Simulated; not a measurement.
# PbF6Co, PBE +U: a self-consistent calculation at fixed positions

Program: an electronic-structure code (development build), plane waves with its own PAW datasets. The cell is a known structure type with other elements put in, then strained and with its atoms displaced. It was generated, and needn't be a real material.

## Input

Lengths are in Å, energies in eV and positions fractional. Keys for the starting density, mixing and convergence are left out.

```yaml
crystal:
  lattice:
    - [2.600465, 4.516086, -0.003447]
    - [-2.625505, 4.530543, 0.006298]
    - [-0.000475, -3.014049, 4.722969]
  atoms:
    - { symbol: Pb, position: [0.493369, 0.409085, 0.488797] }
    - { symbol: F, position: [0.235757, 0.569391, 0.768571] }
    - { symbol: F, position: [0.931957, 0.229037, 0.778037] }
    - { symbol: F, position: [0.596021, 0.928502, 0.750674] }
    - { symbol: F, position: [0.748478, 0.347654, 0.201] }
    - { symbol: F, position: [0.019107, 0.748097, 0.215601] }
    - { symbol: F, position: [0.403127, 0.075199, 0.259741] }
    - { symbol: Co, position: [0.00566, 0.0176, 0.004244] }
kpoints:
  mp_grid: { grid: [4, 4, 4], shift: [0.5, 0.0, 0.0] }
magnetization:
  spin_polarized: true
scf:
  occupations: { method: gaussian, width: 0.0355 }
hamiltonian:
  pseudopotentials: { kind: paw }
  xc: pbe
  hubbard:
    projectors: all-electron-ortho-atomic
    sites: [{ species: Co, l: d, u_eff: 6.96 }]
basis:
  ecutwfc: 420
```

## Result

- Free energy: -21876.5296 eV per cell, -2734.5662 eV per atom (its zero depends on the PAW datasets)
- Energy extrapolated to zero smearing: -21876.5296 eV per cell
- Valence electrons: 73
- k-points at the start of the run: 32
- Spin: collinear
- Total spin moment of the cell: about 3.0 μB

Electrons near each atom are the smooth valence density's integral over a sphere (radii in Å: Pb 1.40, F 0.96, Co 1.39). The spheres may overlap, only waves up to 11 Å⁻¹ are summed, and the values aren't ionic charges. The spin moments are the program's own, from other spheres that don't overlap.

| Atom | Electrons | Spin moment, μB |
|---|---|---|
| Pb 1 | 12.31 | 0.00 |
| F 2 | 6.66 | 0.01 |
| F 3 | 6.72 | 0.04 |
| F 4 | 6.61 | 0.02 |
| F 5 | 6.71 | 0.02 |
| F 6 | 6.60 | 0.03 |
| F 7 | 6.88 | 0.02 |
| Co 8 | 16.89 | 2.49 |

Eigenvalues of the Hubbard occupation matrices (spin up; spin down):

- Co 8 3d: 0.98 0.99 1.00 1.00 1.00; 0.03 0.08 0.10 0.98 1.00

Long-wave Fourier components of the smooth valence density, as its integral over the cell times exp(-iG·r), in electrons:

| h k l | d, Å | Re | Im |
|---|---|---|---|
| 0 0 1 | 4.724 | 9.17 | -0.72 |
| 0 1 0 | 4.325 | 8.57 | -9.21 |
| 1 1 -1 | 4.308 | 8.38 | -6.25 |
| 1 0 0 | 4.298 | 6.65 | 1.01 |
| 0 1 -1 | 3.814 | 20.3 | 3.45 |
| 1 1 0 | 3.814 | 19.7 | 6.40 |
| 1 0 -1 | 3.812 | 23.3 | 1.27 |
| 0 1 1 | 2.797 | 15.0 | 0.74 |
| 1 1 -2 | 2.788 | 19.0 | 1.03 |
| 1 0 1 | 2.783 | 22.3 | 1.55 |
| 1 2 -1 | 2.618 | 2.19 | -0.37 |
| 1 -1 0 | 2.613 | 3.49 | -1.20 |
| 2 1 -1 | 2.606 | -0.65 | -1.90 |
| 1 0 -2 | 2.404 | 1.05 | 1.04 |

This state isn't known to be the ground state.
